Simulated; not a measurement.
# KO2Tb, r2SCAN0: a self-consistent calculation at fixed positions

Program: an electronic-structure code (development build), plane waves with its own PAW datasets. The cell is a known structure type with other elements put in, at an estimated volume. It was generated, and needn't be a real material.

## Input

Lengths are in Å, energies in eV and positions fractional. Keys for the starting density, mixing and convergence are left out.

```yaml
crystal:
  lattice:
    - [1.799245, 3.116381, 0.0]
    - [-1.799245, 3.116381, 0.0]
    - [0.0, -2.077584, 6.145776]
  atoms:
    - { symbol: K, position: [0.0, 0.0, 0.0] }
    - { symbol: O, position: [0.23, 0.23, 0.69] }
    - { symbol: O, position: [0.77, 0.77, 0.31] }
    - { symbol: Tb, position: [0.5, 0.5, 0.5], spin: 6.0 }
kpoints:
  mp_grid: { grid: [6, 6, 3], shift: [0, 0, 0] }
magnetization:
  spin_polarized: true
scf:
  occupations: { method: fermi_dirac }
hamiltonian:
  pseudopotentials: { kind: paw }
  xc: r2scan0
basis:
  ecutwfc: 500
```

## Result

- Free energy: -12639.6155 eV per cell, -3159.9039 eV per atom (its zero depends on the PAW datasets)
- Energy extrapolated to zero smearing: -12639.6155 eV per cell
- Valence electrons: 40
- k-points at the start of the run: 34
- Spin: collinear
- Total spin moment of the cell: about 6.0 μB

Electrons near each atom are the smooth valence density's integral over a sphere (radii in Å: K 1.40, O 0.95, Tb 1.40). The spheres may overlap, only waves up to 11 Å⁻¹ are summed, and the values aren't ionic charges. The spin moments are the program's own, from other spheres that don't overlap.

| Atom | Electrons | Spin moment, μB |
|---|---|---|
| K 1 | 7.88 | 0.00 |
| O 2 | 5.69 | -0.02 |
| O 3 | 5.69 | -0.02 |
| Tb 4 | 16.67 | 5.96 |

Long-wave Fourier components of the smooth valence density, as its integral over the cell times exp(-iG·r), in electrons:

| h k l | d, Å | Re | Im |
|---|---|---|---|
| 0 0 1 | 6.146 | -13.0 | 0.00 |
| 0 0 2 | 3.073 | 10.0 | 0.00 |
| 0 1 0 | 3.073 | -5.31 | 0.00 |
| 1 0 0 | 3.073 | -5.31 | 0.00 |
| 1 1 -1 | 3.073 | -5.31 | 0.00 |
| 0 1 -1 | 2.952 | 7.45 | 0.00 |
| 1 1 0 | 2.952 | 7.45 | 0.00 |
| 1 0 -1 | 2.952 | 7.45 | 0.00 |
| 0 1 1 | 2.582 | 21.8 | 0.00 |
| 1 0 1 | 2.582 | 21.8 | 0.00 |
| 1 1 -2 | 2.582 | 21.8 | 0.00 |
| 0 1 -2 | 2.380 | -1.07 | 0.00 |
| 1 0 -2 | 2.380 | -1.07 | 0.00 |
| 1 1 1 | 2.380 | -1.07 | 0.00 |

This state isn't known to be the ground state. A hybrid can settle in a wrong state on a partly filled d or f shell, so these values are doubtful.
